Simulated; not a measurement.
# Tl4Pb2Hf2S8, PBE: a self-consistent calculation at fixed positions

Program: an electronic-structure code (development build), plane waves with its own PAW datasets. The cell is a slab in vacuum. It was generated, and needn't be a real material.

## Input

Lengths are in Å, energies in eV and positions fractional. Keys for the starting density, mixing and convergence are left out.

```yaml
crystal:
  lattice:
    - [6.82802, 0.0, 0.0]
    - [-0.003254, 8.363323, 0.0]
    - [0.0, 0.0, 16.679635]
  atoms:
    - { symbol: Tl, position: [0.828444, 0.543506, 0.062366] }
    - { symbol: Tl, position: [0.797853, 0.054623, 0.0625] }
    - { symbol: Tl, position: [0.30213, 0.283837, 0.06126] }
    - { symbol: Tl, position: [0.306493, 0.819914, 0.068254] }
    - { symbol: Pb, position: [0.008872, 0.333492, 0.290666] }
    - { symbol: Pb, position: [0.492596, 0.059518, 0.298163] }
    - { symbol: Hf, position: [0.97655, 0.811582, 0.294324] }
    - { symbol: Hf, position: [0.493697, 0.558245, 0.282809] }
    - { symbol: S, position: [0.304604, 0.796524, 0.391566] }
    - { symbol: S, position: [0.695549, 0.772642, 0.209726] }
    - { symbol: S, position: [0.181948, 0.575805, 0.180409] }
    - { symbol: S, position: [0.807571, 0.581466, 0.361031] }
    - { symbol: S, position: [0.884441, 0.009798, 0.378501] }
    - { symbol: S, position: [0.122738, 0.03503, 0.186082] }
    - { symbol: S, position: [0.673678, 0.344413, 0.190215] }
    - { symbol: S, position: [0.382119, 0.344793, 0.387713] }
kpoints:
  mp_grid: { grid: [3, 2, 1], shift: [0.5, 0.5, 0.0] }
magnetization:
  spin_polarized: false
scf:
  occupations: { method: fermi_dirac }
  lower_state_search: "off"
hamiltonian:
  pseudopotentials: { kind: paw }
  xc: pbe
basis:
  ecutwfc: 420
```

## Result

- Free energy: -108258.7146 eV per cell, -6766.1697 eV per atom (its zero depends on the PAW datasets)
- Energy extrapolated to zero smearing: -108258.6760 eV per cell
- Valence electrons: 180
- k-points at the start of the run: 3
- Spin: not polarised

Electrons near each atom are the smooth valence density's integral over a sphere (radii in Å: Tl 1.40, Pb 1.40, Hf 1.40, S 1.32). The spheres may overlap, only waves up to 11 Å⁻¹ are summed, and the values aren't ionic charges.

| Atom | Electrons |
|---|---|
| Tl 1 | 11.14 |
| Tl 2 | 11.12 |
| Tl 3 | 11.11 |
| Tl 4 | 11.15 |
| Pb 5 | 11.85 |
| Pb 6 | 11.80 |
| Hf 7 | 24.05 |
| Hf 8 | 23.74 |
| S 9 | 5.11 |
| S 10 | 5.42 |
| S 11 | 5.25 |
| S 12 | 5.39 |
| S 13 | 5.35 |
| S 14 | 5.20 |
| S 15 | 5.24 |
| S 16 | 5.16 |

Long-wave Fourier components of the smooth valence density, as its integral over the cell times exp(-iG·r), in electrons:

| h k l | d, Å | Re | Im |
|---|---|---|---|
| 0 0 1 | 16.680 | 17.8 | -133 |
| 0 1 0 | 8.363 | -8.39 | 19.3 |
| 0 0 2 | 8.340 | -46.2 | 9.18 |
| 0 1 1 | 7.476 | 20.7 | 2.30 |
| 0 1 -1 | 7.476 | -17.6 | -16.7 |
| 1 0 0 | 6.828 | 2.73 | 1.81 |
| 1 0 1 | 6.319 | 4.20 | -2.18 |
| 1 0 -1 | 6.319 | -1.55 | 1.36 |
| 0 1 2 | 5.905 | 1.40 | -18.6 |
| 0 1 -2 | 5.905 | 21.1 | -15.4 |
| 0 0 3 | 5.560 | 56.5 | 3.54 |
| 1 -1 0 | 5.290 | 20.1 | -10.5 |
| 1 1 0 | 5.288 | 13.3 | 8.58 |
| 1 0 2 | 5.283 | -1.79 | -5.19 |

This state isn't known to be the ground state.
